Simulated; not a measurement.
# Tl2Br2, PBE: a self-consistent calculation at fixed positions

Program: an electronic-structure code (development build), plane waves with its own PAW datasets. The cell is strained, with displaced atoms. It was generated, and needn't be a real material.

## Input

Lengths are in Å, energies in eV and positions fractional. Keys for the starting density, mixing and convergence are left out.

```yaml
crystal:
  lattice:
    - [3.81423, 0.160271, -3.757782]
    - [0.04239, 3.858103, -0.11788]
    - [3.894046, -0.07549, 3.837597]
  atoms:
    - { symbol: Tl, position: [0.927433, 0.063423, 0.022055] }
    - { symbol: Tl, position: [0.532075, 0.963084, 0.506649] }
    - { symbol: Br, position: [0.03736, 0.519459, 0.528018] }
    - { symbol: Br, position: [0.485434, 0.483328, 0.097113] }
kpoints:
  mp_grid: { grid: [4, 5, 4], shift: [0.5, 0.5, 0.0] }
magnetization:
  spin_polarized: false
scf:
  occupations: { method: fermi_dirac }
  lower_state_search: "off"
hamiltonian:
  pseudopotentials: { kind: paw }
  xc: pbe
basis:
  ecutwfc: 420
```

## Result

- Free energy: -28457.2459 eV per cell, -7114.3115 eV per atom (its zero depends on the PAW datasets)
- Energy extrapolated to zero smearing: -28457.2459 eV per cell
- Valence electrons: 40
- k-points at the start of the run: 40
- Spin: not polarised

Electrons near each atom are the smooth valence density's integral over a sphere (radii in Å: Tl 1.40, Br 1.40). The spheres may overlap, only waves up to 11 Å⁻¹ are summed, and the values aren't ionic charges.

| Atom | Electrons |
|---|---|
| Tl 1 | 11.19 |
| Tl 2 | 11.21 |
| Br 3 | 6.07 |
| Br 4 | 6.12 |

Long-wave Fourier components of the smooth valence density, as its integral over the cell times exp(-iG·r), in electrons:

| h k l | d, Å | Re | Im |
|---|---|---|---|
| 0 0 1 | 5.465 | -1.02 | -3.11 |
| 1 0 0 | 5.347 | -0.93 | 4.86 |
| 1 0 1 | 3.853 | 9.12 | 4.28 |
| 0 1 0 | 3.852 | 8.07 | -1.28 |
| 1 0 -1 | 3.792 | 8.25 | 1.02 |
| 1 1 0 | 3.217 | 0.14 | 2.00 |
| 0 1 -1 | 3.191 | 0.82 | -5.79 |
| 0 1 1 | 3.107 | -0.64 | -4.38 |
| 1 -1 0 | 3.041 | -1.72 | 8.46 |
| 1 1 -1 | 2.790 | 16.8 | 3.06 |
| 1 1 1 | 2.756 | 16.9 | -2.82 |
| 0 0 2 | 2.732 | 15.2 | -5.31 |
| 1 -1 1 | 2.693 | 14.1 | -0.82 |
| 2 0 0 | 2.673 | 13.5 | 1.76 |

This state isn't known to be the ground state.
